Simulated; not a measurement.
# Cr2O6, a composed functional: a self-consistent calculation at fixed positions

Program: an electronic-structure code (development build), plane waves with its own PAW datasets. The cell is a known structure type with other elements put in, at an estimated volume. It was generated, and needn't be a real material.

## Input

Lengths are in Å, energies in eV and positions fractional. Keys for the starting density, mixing and convergence are left out.

```yaml
crystal:
  lattice:
    - [4.530054, 0.0, 0.0]
    - [-2.265027, 1.307715, 4.176368]
    - [2.265027, -3.923144, 0.0]
  atoms:
    - { symbol: Cr, position: [0.0, 0.0, 0.0] }
    - { symbol: Cr, position: [0.5, 0.5, 0.5] }
    - { symbol: O, position: [0.8919, 0.75, 0.25] }
    - { symbol: O, position: [0.25, 0.75, 0.6081] }
    - { symbol: O, position: [0.6081, 0.75, 0.8919] }
    - { symbol: O, position: [0.1081, 0.25, 0.75] }
    - { symbol: O, position: [0.75, 0.25, 0.3919] }
    - { symbol: O, position: [0.3919, 0.25, 0.1081] }
kpoints:
  mp_grid: { grid: [5, 4, 5], shift: [0.5, 0.5, 0.5] }
magnetization:
  spin_polarized: false
scf:
  occupations: { method: gaussian, width: 0.0287 }
  lower_state_search: "off"
hamiltonian:
  pseudopotentials: { kind: paw }
  xc: { exchange: slater, correlation: pbe }
basis:
  ecutwfc: 420
```

## Result

- Free energy: -9876.0915 eV per cell, -1234.5114 eV per atom (its zero depends on the PAW datasets)
- Energy extrapolated to zero smearing: -9876.0915 eV per cell
- Valence electrons: 64
- k-points at the start of the run: 30
- Spin: not polarised

Electrons near each atom are the smooth valence density's integral over a sphere (radii in Å: Cr 1.40, O 0.95). The spheres may overlap, only waves up to 11 Å⁻¹ are summed, and the values aren't ionic charges.

| Atom | Electrons |
|---|---|
| Cr 1 | 16.10 |
| Cr 2 | 16.10 |
| O 3 | 5.59 |
| O 4 | 5.59 |
| O 5 | 5.59 |
| O 6 | 5.59 |
| O 7 | 5.59 |
| O 8 | 5.59 |

Long-wave Fourier components of the smooth valence density, as its integral over the cell times exp(-iG·r), in electrons:

| h k l | d, Å | Re | Im |
|---|---|---|---|
| 1 0 1 | 3.325 | 21.7 | 0.00 |
| 1 -1 0 | 3.325 | 21.8 | 0.00 |
| 0 1 -1 | 3.325 | 21.8 | 0.00 |
| 1 1 0 | 2.448 | 13.8 | 0.00 |
| 0 1 1 | 2.448 | 13.8 | 0.00 |
| 1 -2 1 | 2.448 | 13.8 | 0.00 |
| 2 -1 1 | 2.265 | 4.68 | 0.00 |
| 1 0 -1 | 2.265 | 4.68 | 0.00 |
| 1 -1 2 | 2.265 | 4.68 | 0.00 |
| 0 2 0 | 2.088 | -5.12 | 0.00 |
| 1 -1 -1 | 1.991 | 14.7 | 0.00 |
| 2 0 1 | 1.991 | 14.7 | 0.00 |
| 2 -2 1 | 1.991 | -14.7 | 0.00 |
| 1 1 -1 | 1.991 | -14.7 | 0.00 |

This state isn't known to be the ground state.
